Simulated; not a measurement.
# Pb2O6Rb4, r2SCAN: a self-consistent calculation at fixed positions

Program: an electronic-structure code (development build), plane waves with its own PAW datasets. The cell is strained, with displaced atoms. It was generated, and needn't be a real material.

## Input

Lengths are in Å, energies in eV and positions fractional. Keys for the starting density, mixing and convergence are left out.

```yaml
crystal:
  lattice:
    - [5.552688, 3.792982, 0.110733]
    - [5.618566, -3.888257, 0.071618]
    - [-0.101136, -0.031374, -6.139888]
  atoms:
    - { symbol: Pb, position: [0.073091, 0.890228, 0.75145] }
    - { symbol: Pb, position: [0.889717, 0.111056, 0.245476] }
    - { symbol: O, position: [0.129549, 0.113815, 0.044653] }
    - { symbol: O, position: [0.855222, 0.899932, 0.509406] }
    - { symbol: O, position: [0.889082, 0.862837, 0.973728] }
    - { symbol: O, position: [0.112611, 0.125354, 0.490981] }
    - { symbol: O, position: [0.377078, 0.62219, 0.813294] }
    - { symbol: O, position: [0.578141, 0.356255, 0.31155] }
    - { symbol: Rb, position: [0.500755, 0.200466, 0.743037] }
    - { symbol: Rb, position: [0.509812, 0.805483, 0.2704] }
    - { symbol: Rb, position: [0.763382, 0.529812, 0.758264] }
    - { symbol: Rb, position: [0.201088, 0.492778, 0.245092] }
kpoints:
  mp_grid: { grid: [3, 3, 3], shift: [0.5, 0.5, 0.0] }
magnetization:
  spin_polarized: false
scf:
  occupations: { method: cold, width: 0.0979 }
  lower_state_search: "off"
hamiltonian:
  pseudopotentials: { kind: paw }
  xc: r2scan
basis:
  ecutwfc: 500
```

## Result

- Free energy: -40363.4525 eV per cell, -3363.6210 eV per atom (its zero depends on the PAW datasets)
- Energy extrapolated to zero smearing: -40363.4525 eV per cell
- Valence electrons: 100
- k-points at the start of the run: 14
- Spin: not polarised

Electrons near each atom are the smooth valence density's integral over a sphere (radii in Å: Pb 1.40, O 0.95, Rb 1.40). The spheres may overlap, only waves up to 11 Å⁻¹ are summed, and the values aren't ionic charges.

| Atom | Electrons |
|---|---|
| Pb 1 | 12.28 |
| Pb 2 | 12.12 |
| O 3 | 5.58 |
| O 4 | 5.65 |
| O 5 | 5.70 |
| O 6 | 5.58 |
| O 7 | 5.53 |
| O 8 | 5.53 |
| Rb 9 | 7.48 |
| Rb 10 | 7.46 |
| Rb 11 | 7.50 |
| Rb 12 | 7.51 |

Long-wave Fourier components of the smooth valence density, as its integral over the cell times exp(-iG·r), in electrons:

| h k l | d, Å | Re | Im |
|---|---|---|---|
| 0 1 0 | 6.380 | 17.4 | 0.19 |
| 1 0 0 | 6.277 | 14.8 | 1.95 |
| 0 0 1 | 6.137 | -0.45 | -0.60 |
| 1 1 0 | 5.583 | 24.9 | 4.93 |
| 1 0 -1 | 4.449 | -1.24 | -3.78 |
| 0 1 -1 | 4.445 | 10.8 | 4.98 |
| 0 1 1 | 4.401 | -14.0 | 2.89 |
| 1 0 1 | 4.330 | 5.15 | -3.03 |
| 1 1 -1 | 4.199 | 3.50 | -1.41 |
| 1 1 1 | 4.064 | -2.40 | 0.76 |
| 1 -1 0 | 3.840 | 22.9 | 1.16 |
| 1 2 0 | 3.372 | 5.08 | -1.00 |
| 2 1 0 | 3.327 | 4.31 | 0.67 |
| 1 -1 -1 | 3.271 | -24.2 | -1.73 |

This state isn't known to be the ground state.
